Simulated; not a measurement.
# Pt4Y2, r2SCAN: a self-consistent calculation at fixed positions

Program: an electronic-structure code (development build), plane waves with its own PAW datasets. The cell matches entry 2310882 of the Crystallography Open Database, at 1.016 times its volume per atom.

## Input

Lengths are in Å, energies in eV and positions fractional. Keys for the starting density, mixing and convergence are left out.

```yaml
crystal:
  lattice:
    - [0.0, 3.815566, 3.815566]
    - [3.815566, 0.0, 3.815566]
    - [3.815566, 3.815566, 0.0]
  atoms:
    - { symbol: Pt, position: [0.625, 0.625, 0.625] }
    - { symbol: Pt, position: [0.125, 0.625, 0.625] }
    - { symbol: Pt, position: [0.625, 0.625, 0.125] }
    - { symbol: Pt, position: [0.625, 0.125, 0.625] }
    - { symbol: "Y", position: [0.0, 0.0, 0.0] }
    - { symbol: "Y", position: [0.25, 0.25, 0.25] }
kpoints:
  mp_grid: { grid: [4, 4, 4], shift: [0.0, 0.0, 0.0] }
magnetization:
  spin_polarized: false
scf:
  occupations: { method: fermi_dirac }
  lower_state_search: "off"
hamiltonian:
  pseudopotentials: { kind: paw }
  xc: r2scan
basis:
  ecutwfc: 500
```

## Result

- Free energy: -57873.7953 eV per cell, -9645.6326 eV per atom (its zero depends on the PAW datasets)
- Energy extrapolated to zero smearing: -57873.7448 eV per cell
- Valence electrons: 94
- k-points at the start of the run: 8
- Spin: not polarised

Electrons near each atom are the smooth valence density's integral over a sphere (radii in Å: Pt 1.40, Y 1.40). The spheres may overlap, only waves up to 11 Å⁻¹ are summed, and the values aren't ionic charges.

| Atom | Electrons |
|---|---|
| Pt 1 | 17.18 |
| Pt 2 | 17.18 |
| Pt 3 | 17.18 |
| Pt 4 | 17.18 |
| Y 5 | 8.86 |
| Y 6 | 8.86 |

Long-wave Fourier components of the smooth valence density, as its integral over the cell times exp(-iG·r), in electrons:

| h k l | d, Å | Re | Im |
|---|---|---|---|
| 0 0 1 | 4.406 | -12.6 | 12.6 |
| 0 1 0 | 4.406 | -12.6 | 12.6 |
| 1 0 0 | 4.406 | -12.6 | 12.6 |
| 1 1 1 | 4.406 | -12.6 | -12.6 |
| 0 1 -1 | 2.698 | 8.99 | 0.00 |
| 1 0 -1 | 2.698 | 8.99 | 0.00 |
| 1 1 2 | 2.698 | 8.99 | 0.00 |
| 1 2 1 | 2.698 | 8.99 | 0.00 |
| 1 -1 0 | 2.698 | 8.99 | 0.00 |
| 2 1 1 | 2.698 | 8.99 | 0.00 |
| 0 1 2 | 2.301 | 14.9 | 14.9 |
| 0 2 1 | 2.301 | 14.9 | 14.9 |
| 1 0 2 | 2.301 | 14.9 | 14.9 |
| 1 1 -1 | 2.301 | 14.9 | -14.9 |

This state isn't known to be the ground state.
